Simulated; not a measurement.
# F8Mg2Sr2, a composed functional: a self-consistent calculation at fixed positions

Program: an electronic-structure code (development build), plane waves with its own PAW datasets. The cell is a slab in vacuum. It was generated, and needn't be a real material.

## Input

Lengths are in Å, energies in eV and positions fractional. Keys for the starting density, mixing and convergence are left out.

```yaml
crystal:
  lattice:
    - [5.3313, 0.0, 0.0]
    - [-0.060852, 5.36393, 0.0]
    - [0.0, 0.0, 21.63663053]
  atoms:
    - { symbol: F, position: [0.61154, 0.708081, 0.56518526] }
    - { symbol: F, position: [0.179442, 0.319567, 0.42806218] }
    - { symbol: F, position: [0.313547, 0.232961, 0.56262845] }
    - { symbol: F, position: [0.710971, 0.612811, 0.4361318] }
    - { symbol: F, position: [0.8133, 0.231061, 0.51837416] }
    - { symbol: F, position: [0.704151, 0.091694, 0.39417638] }
    - { symbol: F, position: [0.100742, 0.708082, 0.52054583] }
    - { symbol: F, position: [0.198632, 0.823192, 0.3928523] }
    - { symbol: Mg, position: [0.443526, 0.49951, 0.6071477] }
    - { symbol: Mg, position: [0.961207, 0.451004, 0.47732045] }
    - { symbol: Sr, position: [0.950504, 0.995722, 0.60567322] }
    - { symbol: Sr, position: [0.455262, 0.972909, 0.47456194] }
kpoints:
  mp_grid: { grid: [4, 4, 1], shift: [0.0, 0.5, 0.0] }
magnetization:
  spin_polarized: false
scf:
  occupations: { method: fermi_dirac }
  lower_state_search: "off"
hamiltonian:
  pseudopotentials: { kind: paw }
  xc: { exchange: rpw86, correlation: pbe }
efield:
  axis: 3
  dipole_correction: true
  amplitude: -0.136
basis:
  ecutwfc: 420
```

## Result

- Free energy: -17561.0165 eV per cell, -1463.4180 eV per atom (its zero depends on the PAW datasets)
- Energy extrapolated to zero smearing: -17560.8288 eV per cell
- Valence electrons: 96
- k-points at the start of the run: 8
- Spin: not polarised

Electrons near each atom are the smooth valence density's integral over a sphere (radii in Å: F 0.96, Mg 1.40, Sr 1.40). The spheres may overlap, only waves up to 11 Å⁻¹ are summed, and the values aren't ionic charges.

| Atom | Electrons |
|---|---|
| F 1 | 6.78 |
| F 2 | 6.68 |
| F 3 | 6.74 |
| F 4 | 6.66 |
| F 5 | 6.80 |
| F 6 | 6.46 |
| F 7 | 6.74 |
| F 8 | 6.43 |
| Mg 9 | 10.06 |
| Mg 10 | 11.53 |
| Sr 11 | 7.98 |
| Sr 12 | 8.12 |

Long-wave Fourier components of the smooth valence density, as the integral over the cell of the density times exp(-iG·r), in electrons:

| h k l | d, Å | Re | Im |
|---|---|---|---|
| 0 0 1 | 21.637 | -85.1 | 1.70 |
| 0 0 2 | 10.818 | 57.3 | -1.77 |
| 0 0 3 | 7.212 | -24.0 | 0.32 |
| 0 0 4 | 5.409 | -3.24 | 1.35 |
| 0 1 0 | 5.364 | -3.69 | -0.91 |
| 1 0 0 | 5.331 | 1.76 | 0.11 |
| 0 1 1 | 5.206 | 4.52 | -2.28 |
| 0 1 -1 | 5.206 | 4.24 | 4.73 |
| 1 0 1 | 5.176 | -1.58 | -4.20 |
| 1 0 -1 | 5.176 | -3.30 | 3.12 |
| 0 1 2 | 4.806 | -5.89 | 2.70 |
| 0 1 -2 | 4.806 | -5.95 | -6.66 |
| 1 0 2 | 4.782 | 2.74 | 7.86 |
| 1 0 -2 | 4.782 | 5.83 | -4.62 |

This state isn't known to be the ground state.
